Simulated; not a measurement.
# Ba2VClO2, a composed functional: a self-consistent calculation at fixed positions

Program: an electronic-structure code (development build), plane waves with its own PAW datasets. The cell is a known structure type with other elements put in, at an estimated volume. It was generated, and needn't be a real material.

## Input

Lengths are in Å, energies in eV and positions fractional. Keys for the starting density, mixing and convergence are left out.

```yaml
crystal:
  lattice:
    - [2.157822, 3.737456, 0.0]
    - [-2.157822, 3.737456, 0.0]
    - [0.0, -2.491637, 9.638675]
  atoms:
    - { symbol: Ba, position: [0.255, 0.255, 0.765] }
    - { symbol: Ba, position: [0.745, 0.745, 0.235] }
    - { symbol: V, position: [0.5, 0.5, 0.5], spin: 2.0 }
    - { symbol: Cl, position: [0.0, 0.0, 0.0] }
    - { symbol: O, position: [0.437, 0.437, 0.311] }
    - { symbol: O, position: [0.563, 0.563, 0.689] }
kpoints:
  mp_grid: { grid: [5, 5, 2], shift: [0, 0, 0] }
magnetization:
  spin_polarized: true
scf:
  occupations: { method: fermi_dirac, width: 0.0561 }
hamiltonian:
  pseudopotentials: { kind: paw }
  xc:
    exchange: pbe
    correlation: pbe
    exx: { coeff: 0.443, omega: 0.227 }
basis:
  ecutwfc: 420
```

## Result

- Free energy: -17051.0831 eV per cell, -2841.8472 eV per atom (its zero depends on the PAW datasets)
- Energy extrapolated to zero smearing: -17051.0817 eV per cell
- Valence electrons: 52
- k-points at the start of the run: 18
- Spin: collinear
- Total spin moment of the cell: about 2.0 μB

Electrons near each atom are the smooth valence density's integral over a sphere (radii in Å: Ba 1.40, V 1.40, Cl 1.28, O 0.95). The spheres may overlap, only waves up to 11 Å⁻¹ are summed, and the values aren't ionic charges. The spin moments are the program's own, from other spheres that don't overlap.

| Atom | Electrons | Spin moment, μB |
|---|---|---|
| Ba 1 | 7.37 | -0.01 |
| Ba 2 | 7.37 | -0.01 |
| V 3 | 12.63 | 1.51 |
| Cl 4 | 6.26 | 0.00 |
| O 5 | 5.78 | -0.07 |
| O 6 | 5.78 | -0.07 |

Long-wave Fourier components of the smooth valence density, as its integral over the cell times exp(-iG·r), in electrons:

| h k l | d, Å | Re | Im |
|---|---|---|---|
| 0 0 1 | 9.639 | -8.59 | 0.00 |
| 0 0 2 | 4.819 | -4.08 | 0.00 |
| 0 1 0 | 3.707 | -14.6 | 0.00 |
| 1 0 0 | 3.707 | -14.6 | 0.00 |
| 1 1 -1 | 3.707 | -14.6 | 0.00 |
| 0 1 -1 | 3.619 | 11.6 | 0.00 |
| 1 0 -1 | 3.619 | 11.6 | 0.00 |
| 1 1 0 | 3.619 | 11.6 | 0.00 |
| 0 1 1 | 3.320 | 20.8 | 0.00 |
| 1 0 1 | 3.320 | 20.8 | 0.00 |
| 1 1 -2 | 3.320 | 20.8 | 0.00 |
| 0 0 3 | 3.213 | 1.62 | 0.00 |
| 0 1 -2 | 3.139 | -2.03 | 0.00 |
| 1 0 -2 | 3.139 | -2.03 | 0.00 |

This state isn't known to be the ground state.
